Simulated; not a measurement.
# NiCa2N2, PBE with spin-orbit coupling: a self-consistent calculation at fixed positions

Program: an electronic-structure code (development build), plane waves with its own PAW datasets. The cell is strained, with displaced atoms. It was generated, and needn't be a real material.

## Input

Lengths are in Å, energies in eV and positions fractional. Keys for the starting density, mixing and convergence are left out.

```yaml
crystal:
  lattice:
    - [-0.02341, 3.459772, 0.001874]
    - [3.603158, -0.02341, -0.026517]
    - [1.835137, 1.714982, -6.045157]
  atoms:
    - { symbol: Ni, position: [0.011825, 0.002599, 0.999076], spin: 2, spin_axis: [0.28034, 0.26198, -0.92346] }
    - { symbol: Ca, position: [0.34738, 0.335206, 0.310872] }
    - { symbol: Ca, position: [0.660276, 0.667573, 0.69709] }
    - { symbol: "N", position: [0.14656, 0.136876, 0.714364] }
    - { symbol: "N", position: [0.856035, 0.859359, 0.285416] }
kpoints:
  mp_grid: { grid: [5, 5, 3], shift: [0.0, 0.0, 0.5] }
magnetization:
  noncollinear: true
  spin_orbit: true
scf:
  occupations: { method: fermi_dirac }
hamiltonian:
  pseudopotentials: { kind: paw_fr }
  xc: pbe
basis:
  ecutwfc: 420
```

## Result

- Free energy: -10245.0118 eV per cell, -2049.0024 eV per atom (its zero depends on the PAW datasets)
- Energy extrapolated to zero smearing: -10244.9796 eV per cell
- Valence electrons: 48
- k-points at the start of the run: 75
- Spin: spinor wavefunctions
- Total spin moment of the cell: about (1.6, -0.2, 0.0) μB

Electrons near each atom are the smooth valence density's integral over a sphere (radii in Å: Ni 1.38, Ca 1.40, N 1.02). The spheres may overlap, only waves up to 11 Å⁻¹ are summed, and the values aren't ionic charges. The spin moments are the program's own, under a smooth weight round each atom that overlaps its neighbours', so an atom can show some of a neighbour's spin and they needn't add up to the total.

| Atom | Electrons | Spin moment (x, y, z), μB |
|---|---|---|
| Ni 1 | 18.61 | 0.90, -0.09, 0.01 |
| Ca 2 | 8.65 | 0.05, -0.01, 0.00 |
| Ca 3 | 8.64 | 0.04, -0.01, 0.00 |
| N 4 | 4.92 | 0.38, -0.04, 0.00 |
| N 5 | 4.89 | 0.38, -0.04, 0.00 |

Long-wave Fourier components of the smooth valence density, as its integral over the cell times exp(-iG·r), in electrons:

| h k l | d, Å | Re | Im |
|---|---|---|---|
| 0 0 1 | 6.032 | 8.70 | 0.24 |
| 0 1 1 | 3.466 | 11.1 | 0.18 |
| 0 1 0 | 3.438 | 13.0 | -0.12 |
| 1 0 0 | 3.326 | 11.9 | -0.93 |
| 1 0 1 | 3.325 | 11.7 | -0.65 |
| 0 0 2 | 3.016 | -1.34 | 0.58 |
| 0 1 2 | 2.703 | 16.8 | -0.71 |
| 0 1 -1 | 2.664 | 17.2 | -0.18 |
| 1 0 -1 | 2.624 | 16.8 | -0.96 |
| 1 0 2 | 2.622 | 16.8 | -1.47 |
| 1 -1 0 | 2.512 | 27.5 | -0.97 |
| 1 1 1 | 2.479 | 27.1 | -1.53 |
| 1 -1 -1 | 2.328 | 7.55 | -0.74 |
| 1 -1 1 | 2.310 | 6.97 | -0.43 |

This state isn't known to be the ground state.
